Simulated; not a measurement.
# CdTe, PBE: a self-consistent calculation at fixed positions

Program: an electronic-structure code (development build), plane waves with its own PAW datasets. The cell matches entry 1010536 of the Crystallography Open Database, at 1.022 times its volume per atom.

## Input

Lengths are in Å, energies in eV and positions fractional. Keys for the starting density, mixing and convergence are left out.

```yaml
crystal:
  lattice:
    - [0.0, 3.228258, 3.228258]
    - [3.228258, 0.0, 3.228258]
    - [3.228258, 3.228258, 0.0]
  atoms:
    - { symbol: Cd, position: [0.0, 0.0, 0.0] }
    - { symbol: Te, position: [0.5, 0.5, 0.5] }
kpoints:
  mp_grid: { grid: [5, 5, 5], shift: [0.0, 0.0, 0.0] }
magnetization:
  spin_polarized: false
scf:
  occupations: { method: fermi_dirac }
  lower_state_search: "off"
hamiltonian:
  pseudopotentials: { kind: paw }
  xc: pbe
basis:
  ecutwfc: 420
```

## Result

- Free energy: -15234.8109 eV per cell, -7617.4055 eV per atom (its zero depends on the PAW datasets)
- Energy extrapolated to zero smearing: -15234.7927 eV per cell
- Valence electrons: 36
- k-points at the start of the run: 10
- Spin: not polarised

Electrons near each atom are the smooth valence density's integral over a sphere (radii in Å: Cd 1.40, Te 1.40). The spheres may overlap, only waves up to 11 Å⁻¹ are summed, and the values aren't ionic charges.

| Atom | Electrons |
|---|---|
| Cd 1 | 18.48 |
| Te 2 | 14.01 |

Long-wave Fourier components of the smooth valence density, as its integral over the cell times exp(-iG·r), in electrons:

| h k l | d, Å | Re | Im |
|---|---|---|---|
| 0 0 1 | 3.728 | 4.09 | 0.00 |
| 0 1 0 | 3.728 | 4.09 | 0.00 |
| 1 0 0 | 3.728 | 4.09 | 0.00 |
| 1 1 1 | 3.728 | 4.09 | 0.00 |
| 0 1 1 | 3.228 | 24.0 | 0.00 |
| 1 0 1 | 3.228 | 24.0 | 0.00 |
| 1 1 0 | 3.228 | 24.0 | 0.00 |
| 1 2 1 | 2.283 | 17.8 | 0.00 |
| 2 1 1 | 2.283 | 17.8 | 0.00 |
| 0 1 -1 | 2.283 | 17.8 | 0.00 |
| 1 0 -1 | 2.283 | 17.8 | 0.00 |
| 1 1 2 | 2.283 | 17.8 | 0.00 |
| 1 -1 0 | 2.283 | 17.8 | 0.00 |
| 0 1 2 | 1.947 | 3.24 | 0.00 |

This state isn't known to be the ground state.
